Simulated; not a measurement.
# Ga2Na2As4K4, a composed functional: a self-consistent calculation at fixed positions

Program: an electronic-structure code (development build), plane waves with its own PAW datasets. The cell is strained, with displaced atoms. It was generated, and needn't be a real material.

## Input

Lengths are in Å, energies in eV and positions fractional. Keys for the starting density, mixing and convergence are left out.

```yaml
crystal:
  lattice:
    - [-0.064544, 0.03335, 6.550769]
    - [6.91439, -0.13721, -0.06611]
    - [3.338576, 7.404601, -3.270875]
  atoms:
    - { symbol: Ga, position: [0.755447, 0.507503, 0.005305] }
    - { symbol: Ga, position: [0.250373, 0.511844, 0.994241] }
    - { symbol: Na, position: [0.239866, 0.008153, 0.983162] }
    - { symbol: Na, position: [0.747969, 0.038001, 0.977482] }
    - { symbol: As, position: [0.587797, 0.6138, 0.184799] }
    - { symbol: As, position: [0.398744, 0.398504, 0.797147] }
    - { symbol: As, position: [0.908842, 0.79552, 0.820778] }
    - { symbol: As, position: [0.108477, 0.200924, 0.194419] }
    - { symbol: K, position: [0.835328, 0.416359, 0.660088] }
    - { symbol: K, position: [0.177571, 0.585191, 0.353388] }
    - { symbol: K, position: [0.679737, 0.059585, 0.365588] }
    - { symbol: K, position: [0.326824, 0.960874, 0.643074] }
kpoints:
  mp_grid: { grid: [3, 3, 3], shift: [0.0, 0.0, 0.5] }
magnetization:
  spin_polarized: false
scf:
  occupations: { method: gaussian, width: 0.2285 }
  lower_state_search: "off"
hamiltonian:
  pseudopotentials: { kind: paw }
  xc:
    exchange: { pbe: { weight: 1.0, kappa: 0.855, mu: 0.2161 } }
    correlation: pbesol
basis:
  ecutwfc: 420
```

## Result

- Free energy: -36165.7770 eV per cell, -3013.8148 eV per atom (its zero depends on the PAW datasets)
- Energy extrapolated to zero smearing: -36165.7770 eV per cell
- Valence electrons: 140
- k-points at the start of the run: 14
- Spin: not polarised

Electrons near each atom are the smooth valence density's integral over a sphere (radii in Å: Ga 1.40, Na 1.40, As 1.40, K 1.40). The spheres may overlap, only waves up to 11 Å⁻¹ are summed, and the values aren't ionic charges.

| Atom | Electrons |
|---|---|
| Ga 1 | 11.95 |
| Ga 2 | 11.99 |
| Na 3 | 8.34 |
| Na 4 | 8.33 |
| As 5 | 14.09 |
| As 6 | 14.05 |
| As 7 | 14.11 |
| As 8 | 14.03 |
| K 9 | 7.84 |
| K 10 | 7.83 |
| K 11 | 7.84 |
| K 12 | 7.85 |

Long-wave Fourier components of the smooth valence density, as its integral over the cell times exp(-iG·r), in electrons:

| h k l | d, Å | Re | Im |
|---|---|---|---|
| 0 0 1 | 7.485 | 42.2 | 2.77 |
| 0 1 0 | 6.371 | -19.4 | -0.89 |
| 0 1 1 | 6.180 | -18.4 | 2.44 |
| 1 0 0 | 6.022 | 0.70 | -2.33 |
| 1 0 -1 | 5.980 | 2.23 | 0.12 |
| 1 -1 -1 | 4.799 | -0.67 | 0.12 |
| 1 1 0 | 4.709 | -0.52 | 0.36 |
| 0 1 -1 | 4.124 | -6.69 | 0.97 |
| 1 -1 0 | 4.105 | 22.1 | 0.46 |
| 1 1 -1 | 4.023 | 25.7 | -1.18 |
| 1 0 1 | 3.988 | 1.21 | 1.56 |
| 1 -1 -2 | 3.978 | -22.6 | 1.49 |
| 0 1 2 | 3.971 | -3.39 | 6.22 |
| 1 0 -2 | 3.951 | 2.15 | -0.90 |

This state isn't known to be the ground state.
